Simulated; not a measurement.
# C6N7BLi, a composed functional: a self-consistent calculation at fixed positions

Program: an electronic-structure code (development build), plane waves with its own PAW datasets. The system is an isolated atom, molecule or cluster in a periodic box.

## Input

Lengths are in Å, energies in eV and positions fractional. Keys for the starting density, mixing and convergence are left out.

```yaml
crystal:
  lattice:
    - [14.571796, 0.0, 0.0]
    - [0.0, 13.123841, 0.0]
    - [0.0, 0.0, 16.666551]
  atoms:
    - { symbol: C, position: [0.530858778, 0.479491723, 0.549635184] }
    - { symbol: "N", position: [0.501254279, 0.474972528, 0.486841662] }
    - { symbol: B, position: [0.570814115, 0.482170762, 0.632127231] }
    - { symbol: C, position: [0.606765469, 0.591097371, 0.650129143] }
    - { symbol: "N", position: [0.639926161, 0.666108978, 0.658850385] }
    - { symbol: C, position: [0.648376344, 0.406654194, 0.643135993] }
    - { symbol: "N", position: [0.699286701, 0.348825165, 0.652321617] }
    - { symbol: C, position: [0.493663435, 0.46226196, 0.693431221] }
    - { symbol: "N", position: [0.440263507, 0.446144023, 0.737082213] }
    - { symbol: Li, position: [0.452128529, 0.470059549, 0.379621095] }
    - { symbol: "N", position: [0.551658169, 0.498854483, 0.302943107] }
    - { symbol: C, position: [0.604408058, 0.514734963, 0.262917787] }
    - { symbol: "N", position: [0.357391247, 0.56986894, 0.369138697] }
    - { symbol: C, position: [0.300713299, 0.627131379, 0.363616708] }
    - { symbol: "N", position: [0.400108779, 0.333891022, 0.359239621] }
kpoints:
  mp_grid: { grid: [1, 1, 1], shift: [0.0, 0.0, 0.0] }
magnetization:
  spin_polarized: true
scf:
  occupations: { method: gaussian, width: 0.0413 }
hamiltonian:
  pseudopotentials: { kind: paw }
  xc:
    exchange: { pbe: { weight: 1.0, kappa: 0.748, mu: 0.2567 } }
    correlation: pbe
basis:
  ecutwfc: 420
```

## Result

- Free energy: -4560.6497 eV per cell, -304.0433 eV per atom (its zero depends on the PAW datasets)
- Energy extrapolated to zero smearing: -4560.6379 eV per cell
- Valence electrons: 65
- k-points at the start of the run: 1
- Spin: collinear
- Total spin moment of the cell: about 1.7 μB

Electrons near each atom are the smooth valence density's integral over a sphere (radii in Å: C 1.06, N 1.02, B 1.15, Li 1.40). The spheres may overlap, only waves up to 11 Å⁻¹ are summed, and the values aren't ionic charges. The spin moments are the program's own, from other spheres that don't overlap.

| Atom | Electrons | Spin moment, μB |
|---|---|---|
| C 1 | 4.93 | 0.00 |
| N 2 | 5.38 | 0.00 |
| B 3 | 4.38 | 0.01 |
| C 4 | 4.99 | 0.01 |
| N 5 | 5.35 | 0.04 |
| C 6 | 5.19 | 0.00 |
| N 7 | 5.46 | 0.02 |
| C 8 | 5.10 | 0.01 |
| N 9 | 5.41 | 0.03 |
| Li 10 | 3.69 | 0.01 |
| N 11 | 5.61 | -0.03 |
| C 12 | 4.85 | -0.15 |
| N 13 | 5.38 | -0.04 |
| C 14 | 4.49 | -0.16 |
| N 15 | 4.05 | 2.13 |

Long-wave Fourier components of the smooth valence density, as its integral over the cell times exp(-iG·r), in electrons:

| h k l | d, Å | Re | Im |
|---|---|---|---|
| 0 0 1 | 16.667 | -35.7 | 5.51 |
| 1 0 0 | 14.572 | -48.5 | 6.93 |
| 0 1 0 | 13.124 | -52.7 | -3.49 |
| 1 0 1 | 10.970 | 11.5 | -6.44 |
| 1 0 -1 | 10.970 | 41.4 | 0.70 |
| 0 1 1 | 10.311 | 31.5 | -1.36 |
| 0 1 -1 | 10.311 | 25.8 | 4.83 |
| 1 1 0 | 9.752 | 43.0 | -1.30 |
| 1 -1 0 | 9.752 | 39.2 | -8.22 |
| 1 1 1 | 8.417 | -15.5 | 1.71 |
| 1 1 -1 | 8.417 | -32.9 | -1.66 |
| 1 -1 1 | 8.417 | -11.7 | 6.99 |
| 1 -1 -1 | 8.417 | -29.0 | 0.38 |
| 0 0 2 | 8.333 | -14.6 | -4.08 |

This state isn't known to be the ground state.
